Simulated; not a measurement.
# Si2Ni4O8, r2SCAN: a self-consistent calculation at fixed positions

Program: an electronic-structure code (development build), plane waves with its own PAW datasets. The cell is a known structure type with other elements put in, at an estimated volume. It was generated, and needn't be a real material.

## Input

Lengths are in Å, energies in eV and positions fractional. Keys for the starting density, mixing and convergence are left out.

```yaml
crystal:
  lattice:
    - [4.76634828, 0.0, 0.0]
    - [0.0, 8.47031757, 0.0]
    - [0.0, 0.0, 2.63201988]
  atoms:
    - { symbol: Si, position: [0.0, 0.0, 0.0] }
    - { symbol: Si, position: [0.5, 0.5, 0.0] }
    - { symbol: Ni, position: [0.0819, 0.3329, 0.5] }
    - { symbol: Ni, position: [0.9181, 0.6671, 0.5] }
    - { symbol: Ni, position: [0.5819, 0.1671, 0.5] }
    - { symbol: Ni, position: [0.4181, 0.8329, 0.5] }
    - { symbol: O, position: [0.2164, 0.0448, 0.5] }
    - { symbol: O, position: [0.7836, 0.9552, 0.5] }
    - { symbol: O, position: [0.7164, 0.4552, 0.5] }
    - { symbol: O, position: [0.2836, 0.5448, 0.5] }
    - { symbol: O, position: [0.3925, 0.3087, 0.0] }
    - { symbol: O, position: [0.6075, 0.6913, 0.0] }
    - { symbol: O, position: [0.8925, 0.1913, 0.0] }
    - { symbol: O, position: [0.1075, 0.8087, 0.0] }
kpoints:
  mp_grid: { grid: [4, 2, 7], shift: [0.0, 0.5, 0.0] }
magnetization:
  spin_polarized: false
scf:
  occupations: { method: fermi_dirac, width: 0.0772 }
  lower_state_search: "off"
hamiltonian:
  pseudopotentials: { kind: paw }
  xc: r2scan
basis:
  ecutwfc: 500
```

## Result

- Free energy: -29204.5235 eV per cell, -2086.0374 eV per atom (its zero depends on the PAW datasets)
- Energy extrapolated to zero smearing: -29204.4258 eV per cell
- Valence electrons: 128
- k-points at the start of the run: 12
- Spin: not polarised

Electrons near each atom are the smooth valence density's integral over a sphere (radii in Å: Si 1.40, Ni 1.38, O 0.95). The spheres may overlap, only waves up to 11 Å⁻¹ are summed, and the values aren't ionic charges.

| Atom | Electrons |
|---|---|
| Si 1 | 8.00 |
| Si 2 | 8.00 |
| Ni 3 | 18.27 |
| Ni 4 | 18.27 |
| Ni 5 | 18.27 |
| Ni 6 | 18.27 |
| O 7 | 6.04 |
| O 8 | 6.04 |
| O 9 | 6.04 |
| O 10 | 6.04 |
| O 11 | 5.93 |
| O 12 | 5.93 |
| O 13 | 5.93 |
| O 14 | 5.93 |

Long-wave Fourier components of the smooth valence density, as the integral over the cell of the density times exp(-iG·r), in electrons:

| h k l | d, Å | Re | Im |
|---|---|---|---|
| 0 2 0 | 4.235 | -24.9 | 0.00 |
| 1 1 0 | 4.154 | -12.7 | 0.00 |
| 1 -1 0 | 4.154 | -12.7 | 0.00 |
| 1 2 0 | 3.166 | 21.7 | 0.00 |
| 1 -2 0 | 3.166 | -21.7 | 0.00 |
| 0 0 1 | 2.632 | -49.6 | 0.00 |
| 1 3 0 | 2.429 | 34.6 | 0.00 |
| 1 -3 0 | 2.429 | 34.6 | 0.00 |
| 2 0 0 | 2.383 | 15.1 | 0.00 |
| 2 1 0 | 2.294 | -23.5 | 0.00 |
| 2 -1 0 | 2.294 | 23.5 | 0.00 |
| 0 2 1 | 2.236 | 1.26 | 0.00 |
| 0 2 -1 | 2.236 | 1.26 | 0.00 |
| 1 1 1 | 2.223 | 21.4 | 0.00 |

This state isn't known to be the ground state. Spin polarisation was switched off, and a magnetic state may lie much lower.
